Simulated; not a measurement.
# Si2Al3Dy2, PBE: a self-consistent calculation at fixed positions

Program: an electronic-structure code (development build), plane waves with its own PAW datasets. The cell is strained, with displaced atoms. It was generated, and needn't be a real material.

## Input

Lengths are in Å, energies in eV and positions fractional. Keys for the starting density, mixing and convergence are left out.

```yaml
crystal:
  lattice:
    - [-0.13387, 3.975453, 0.008014]
    - [5.142918, -2.156146, 0.131139]
    - [1.08079, -0.054437, -6.568214]
  atoms:
    - { symbol: Si, position: [0.086741, 0.165185, 0.360865], spin: 0.0 }
    - { symbol: Si, position: [0.907523, 0.81176, 0.646976], spin: 0.0 }
    - { symbol: Al, position: [0.331185, 0.621468, 0.863187], spin: 0.0 }
    - { symbol: Al, position: [0.699568, 0.384978, 0.135561], spin: 0.0 }
    - { symbol: Dy, position: [0.626275, 0.242937, 0.674086], spin: 5.0 }
    - { symbol: Dy, position: [0.366264, 0.744935, 0.329628], spin: -5.0 }
    - { symbol: Al, position: [0.996641, 0.001003, 0.005111], spin: 0.0 }
kpoints:
  mp_grid: { grid: [5, 4, 3], shift: [0.5, 0.0, 0.5] }
magnetization:
  spin_polarized: true
scf:
  occupations: { method: fermi_dirac, width: 0.0644 }
hamiltonian:
  pseudopotentials: { kind: paw }
  xc: pbe
basis:
  ecutwfc: 420
```

## Result

- Free energy: -24098.1229 eV per cell, -3442.5890 eV per atom (its zero depends on the PAW datasets)
- Energy extrapolated to zero smearing: -24098.0245 eV per cell
- Valence electrons: 57
- k-points at the start of the run: 31
- Spin: collinear
- Total spin moment of the cell: about 0.0 μB

Electrons near each atom are the smooth valence density's integral over a sphere (radii in Å: Si 1.40, Al 1.40, Dy 1.40). The spheres may overlap, only waves up to 11 Å⁻¹ are summed, and the values aren't ionic charges. The spin moments are the program's own, from other spheres that don't overlap.

| Atom | Electrons | Spin moment, μB |
|---|---|---|
| Si 1 | 3.53 | 0.00 |
| Si 2 | 3.55 | 0.00 |
| Al 3 | 2.14 | 0.00 |
| Al 4 | 2.08 | 0.00 |
| Dy 5 | 17.93 | 4.72 |
| Dy 6 | 17.93 | -4.72 |
| Al 7 | 2.08 | 0.00 |

Long-wave Fourier components of the smooth valence density, as its integral over the cell times exp(-iG·r), in electrons:

| h k l | d, Å | Re | Im |
|---|---|---|---|
| 0 0 1 | 6.595 | -15.6 | 0.23 |
| 0 1 0 | 5.022 | 1.68 | 0.22 |
| 0 1 1 | 4.285 | 21.7 | 0.51 |
| 1 -1 0 | 3.776 | -17.8 | 0.22 |
| 0 1 -1 | 3.758 | -23.1 | -1.10 |
| 1 0 0 | 3.611 | -16.4 | -0.30 |
| 1 -1 -1 | 3.361 | -8.21 | 0.09 |
| 0 0 2 | 3.297 | -15.1 | 0.34 |
| 1 0 1 | 3.226 | -9.77 | -0.16 |
| 1 -1 1 | 3.199 | 23.9 | -0.53 |
| 1 0 -1 | 3.112 | 24.0 | 1.03 |
| 0 1 2 | 2.946 | -19.0 | -0.30 |
| 1 -2 0 | 2.646 | 15.8 | -0.81 |
| 0 1 -2 | 2.599 | 17.7 | 0.96 |

This state isn't known to be the ground state. An open f shell has many self-consistent states, and a run often ends in a higher one.
